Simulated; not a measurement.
# Ce4As4Ag4, PBE +U: a self-consistent calculation at fixed positions

Program: an electronic-structure code (development build), plane waves with its own PAW datasets. The cell is a known structure type with other elements put in, at an estimated volume. It was generated, and needn't be a real material.

## Input

Lengths are in Å, energies in eV and positions fractional. Keys for the starting density, mixing and convergence are left out.

```yaml
crystal:
  lattice:
    - [4.42137864, 7.65805189, 0.0]
    - [-2.21068932, 3.82902594, 0.0]
    - [0.0, 0.0, 7.93713919]
  atoms:
    - { symbol: Ce, position: [0.0, 0.0, 0.0] }
    - { symbol: Ce, position: [0.5, 0.0, 0.0] }
    - { symbol: Ce, position: [0.0, 0.0, 0.5] }
    - { symbol: Ce, position: [0.5, 0.0, 0.5] }
    - { symbol: As, position: [0.16665, 0.3334, 0.25] }
    - { symbol: As, position: [0.66665, 0.3334, 0.25] }
    - { symbol: As, position: [0.3333, 0.6667, 0.75] }
    - { symbol: As, position: [0.8333, 0.6667, 0.75] }
    - { symbol: Ag, position: [0.16665, 0.3334, 0.75] }
    - { symbol: Ag, position: [0.66665, 0.3334, 0.75] }
    - { symbol: Ag, position: [0.3333, 0.6667, 0.25] }
    - { symbol: Ag, position: [0.8333, 0.6667, 0.25] }
kpoints:
  mp_grid: { grid: [3, 5, 3], shift: [0.0, 0.5, 0.5] }
magnetization:
  spin_polarized: true
scf:
  occupations: { method: fermi_dirac }
hamiltonian:
  pseudopotentials: { kind: paw }
  xc: pbe
  hubbard:
    projectors: all-electron-ortho-atomic
    sites: [{ species: Ce, l: f, u_eff: 4.79 }]
basis:
  ecutwfc: 420
```

## Result

- Free energy: -76095.2932 eV per cell, -6341.2744 eV per atom (its zero depends on the PAW datasets)
- Energy extrapolated to zero smearing: -76095.1713 eV per cell
- Valence electrons: 184
- k-points at the start of the run: 16
- Spin: collinear
- Total spin moment of the cell: about 5.0 μB

Electrons near each atom are the smooth valence density's integral over a sphere (radii in Å: Ce 1.40, As 1.40, Ag 1.40). The spheres may overlap, only waves up to 11 Å⁻¹ are summed, and the values aren't ionic charges. The spin moments are the program's own, from other spheres that don't overlap.

| Atom | Electrons | Spin moment, μB |
|---|---|---|
| Ce 1 | 9.31 | 1.07 |
| Ce 2 | 9.31 | 1.07 |
| Ce 3 | 9.31 | 1.07 |
| Ce 4 | 9.31 | 1.07 |
| As 5 | 14.24 | -0.01 |
| As 6 | 14.24 | -0.01 |
| As 7 | 14.24 | -0.01 |
| As 8 | 14.24 | -0.01 |
| Ag 9 | 18.30 | 0.01 |
| Ag 10 | 18.30 | 0.01 |
| Ag 11 | 18.30 | 0.01 |
| Ag 12 | 18.30 | 0.01 |

Long-wave Fourier components of the smooth valence density, as its integral over the cell times exp(-iG·r), in electrons:

| h k l | d, Å | Re | Im |
|---|---|---|---|
| 0 0 2 | 3.969 | -79.6 | 0.00 |
| 2 0 0 | 3.829 | -26.8 | -0.02 |
| 0 1 0 | 3.829 | -26.8 | 0.02 |
| 2 1 0 | 3.829 | -26.7 | 0.00 |
| 2 0 1 | 3.449 | 9.83 | 0.00 |
| 2 0 -1 | 3.449 | -9.83 | 0.00 |
| 0 1 1 | 3.449 | 9.83 | 0.00 |
| 0 1 -1 | 3.449 | -9.83 | 0.00 |
| 2 1 1 | 3.449 | -9.83 | 0.00 |
| 2 1 -1 | 3.449 | 9.83 | 0.00 |
| 2 0 2 | 2.756 | 58.0 | 0.01 |
| 2 0 -2 | 2.756 | 58.0 | 0.01 |
| 0 1 2 | 2.756 | 58.0 | -0.01 |
| 0 1 -2 | 2.756 | 58.0 | -0.01 |

This state isn't known to be the ground state. An open f shell has many self-consistent states, and a run often ends in a higher one.
